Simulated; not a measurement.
# Hg3Sr3O6NaS, r2SCAN: a self-consistent calculation at fixed positions

Program: an electronic-structure code (development build), plane waves with its own PAW datasets. The cell is a stack of two films. It was generated, and needn't be a real material.

## Input

Lengths are in Å, energies in eV and positions fractional. Keys for the starting density, mixing and convergence are left out.

```yaml
crystal:
  lattice:
    - [3.938341, 0.006905, 0.014246]
    - [-1.96319, 3.406104, 0.007525]
    - [0.081749, 0.09706, 22.501565]
  atoms:
    - { symbol: Hg, position: [0.721531, 0.003488, 0.228775] }
    - { symbol: Hg, position: [0.283375, 0.432806, 0.776873] }
    - { symbol: Hg, position: [0.948075, 0.697605, 0.50173] }
    - { symbol: Sr, position: [0.702466, 0.058387, 0.647553] }
    - { symbol: Sr, position: [0.304003, 0.42955, 0.363815] }
    - { symbol: Sr, position: [0.908972, 0.674774, 0.093085] }
    - { symbol: O, position: [0.940135, 0.682895, 0.583922] }
    - { symbol: O, position: [0.651955, 0.060627, 0.317497] }
    - { symbol: O, position: [0.343646, 0.461163, 0.038648] }
    - { symbol: O, position: [0.99663, 0.691305, 0.419711] }
    - { symbol: O, position: [0.317896, 0.466108, 0.685711] }
    - { symbol: O, position: [0.657781, 0.068364, 0.143513] }
    - { symbol: Na, position: [0.528767, 0.910483, 0.946307] }
    - { symbol: S, position: [0.882482, 0.511445, 0.876971] }
kpoints:
  mp_grid: { grid: [5, 5, 1], shift: [0.5, 0.0, 0.5] }
magnetization:
  spin_polarized: false
scf:
  occupations: { method: fermi_dirac }
  lower_state_search: "off"
hamiltonian:
  pseudopotentials: { kind: paw }
  xc: r2scan
basis:
  ecutwfc: 500
```

## Result

- Free energy: -57958.7438 eV per cell, -4139.9103 eV per atom (its zero depends on the PAW datasets)
- Energy extrapolated to zero smearing: -57958.6133 eV per cell
- Valence electrons: 141
- k-points at the start of the run: 13
- Spin: not polarised

Electrons near each atom are the smooth valence density's integral over a sphere (radii in Å: Hg 1.40, Sr 1.40, O 0.95, Na 1.40, S 1.32). The spheres may overlap, only waves up to 11 Å⁻¹ are summed, and the values aren't ionic charges.

| Atom | Electrons |
|---|---|
| Hg 1 | 18.77 |
| Hg 2 | 18.48 |
| Hg 3 | 19.21 |
| Sr 4 | 8.17 |
| Sr 5 | 8.12 |
| Sr 6 | 8.13 |
| O 7 | 5.72 |
| O 8 | 5.64 |
| O 9 | 5.50 |
| O 10 | 5.75 |
| O 11 | 5.67 |
| O 12 | 5.65 |
| Na 13 | 8.28 |
| S 14 | 5.07 |

Long-wave Fourier components of the smooth valence density, as its integral over the cell times exp(-iG·r), in electrons:

| h k l | d, Å | Re | Im |
|---|---|---|---|
| 0 0 1 | 22.500 | -11.0 | -3.75 |
| 0 0 2 | 11.250 | -8.74 | -4.77 |
| 0 0 3 | 7.500 | -10.0 | -4.25 |
| 0 0 4 | 5.625 | 14.7 | -0.27 |
| 0 0 5 | 4.500 | -0.95 | 1.66 |
| 0 0 6 | 3.750 | -3.55 | 3.49 |
| 1 0 0 | 3.415 | 3.49 | 12.2 |
| 0 1 0 | 3.409 | -7.15 | 14.5 |
| 1 -1 0 | 3.405 | -4.59 | 18.9 |
| 1 0 1 | 3.382 | 4.12 | -2.42 |
| 0 1 1 | 3.375 | 10.5 | -40.7 |
| 1 0 -1 | 3.372 | -50.4 | -2.57 |
| 1 -1 1 | 3.368 | -1.26 | 32.1 |
| 0 1 -1 | 3.367 | 3.49 | 15.4 |

This state isn't known to be the ground state.
